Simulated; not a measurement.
# Tb2O4, PBE +U: a self-consistent calculation at fixed positions

Program: an electronic-structure code (development build), plane waves with its own PAW datasets. The cell is a known structure type with other elements put in, at an estimated volume. It was generated, and needn't be a real material.

## Input

Lengths are in Å, energies in eV and positions fractional. Keys for the starting density, mixing and convergence are left out.

```yaml
crystal:
  lattice:
    - [2.57056819, 2.57056819, 0.0]
    - [-2.57056819, 2.57056819, 0.0]
    - [0.0, 0.0, 5.14113637]
  symmetry: { detect: false, time_reversal: true }
  atoms:
    - { symbol: Tb, position: [0.0, 0.0, 0.0], spin: 7.0 }
    - { symbol: Tb, position: [0.5, 0.5, 0.5], spin: -7.0 }
    - { symbol: O, position: [0.5, 0.0, 0.25] }
    - { symbol: O, position: [0.0, 0.5, 0.75] }
    - { symbol: O, position: [0.5, 0.0, 0.75] }
    - { symbol: O, position: [0.0, 0.5, 0.25] }
kpoints:
  mp_grid: { grid: [5, 5, 4], shift: [0.0, 0.0, 0.5] }
magnetization:
  spin_polarized: true
scf:
  occupations: { method: gaussian, width: 0.0287 }
  lower_state_search: "off"
hamiltonian:
  pseudopotentials: { kind: paw }
  xc: pbe
  hubbard:
    projectors: all-electron-ortho-atomic
    sites: [{ l: f, u_eff: 7.33, site: 0 }, { l: f, u_eff: 7.33, site: 1 }]
basis:
  ecutwfc: 420
```

## Result

- Free energy: -22161.0391 eV per cell, -3693.5065 eV per atom (its zero depends on the PAW datasets)
- Energy extrapolated to zero smearing: -22161.0390 eV per cell
- Valence electrons: 62
- k-points at the start of the run: 50
- Spin: collinear
- Total spin moment of the cell: about 0.0 μB

Electrons near each atom are the smooth valence density's integral over a sphere (radii in Å: Tb 1.40, O 0.95). The spheres may overlap, only waves up to 11 Å⁻¹ are summed, and the values aren't ionic charges. The spin moments are the program's own, from other spheres that don't overlap.

| Atom | Electrons | Spin moment, μB |
|---|---|---|
| Tb 1 | 17.02 | 6.42 |
| Tb 2 | 17.02 | -6.42 |
| O 3 | 5.78 | 0.00 |
| O 4 | 5.78 | 0.00 |
| O 5 | 5.78 | 0.00 |
| O 6 | 5.78 | 0.00 |

Long-wave Fourier components of the smooth valence density, as its integral over the cell times exp(-iG·r), in electrons:

| h k l | d, Å | Re | Im |
|---|---|---|---|
| 0 1 1 | 2.968 | 22.6 | 0.00 |
| 0 1 -1 | 2.968 | 22.6 | 0.00 |
| 1 0 1 | 2.968 | 22.6 | 0.00 |
| 1 0 -1 | 2.968 | 22.6 | 0.00 |
| 1 1 0 | 2.571 | 3.61 | 0.00 |
| 1 -1 0 | 2.571 | 3.61 | 0.00 |
| 0 0 2 | 2.571 | 3.60 | 0.00 |
| 0 2 0 | 1.818 | 23.4 | 0.00 |
| 2 0 0 | 1.818 | 23.4 | 0.00 |
| 1 1 2 | 1.818 | 23.4 | 0.00 |
| 1 1 -2 | 1.818 | 23.4 | 0.00 |
| 1 -1 2 | 1.818 | 23.4 | 0.00 |
| 1 -1 -2 | 1.818 | 23.4 | 0.00 |
| 1 2 1 | 1.550 | 9.56 | 0.00 |

This state isn't known to be the ground state. An open f shell has many self-consistent states, and a run often ends in a higher one.
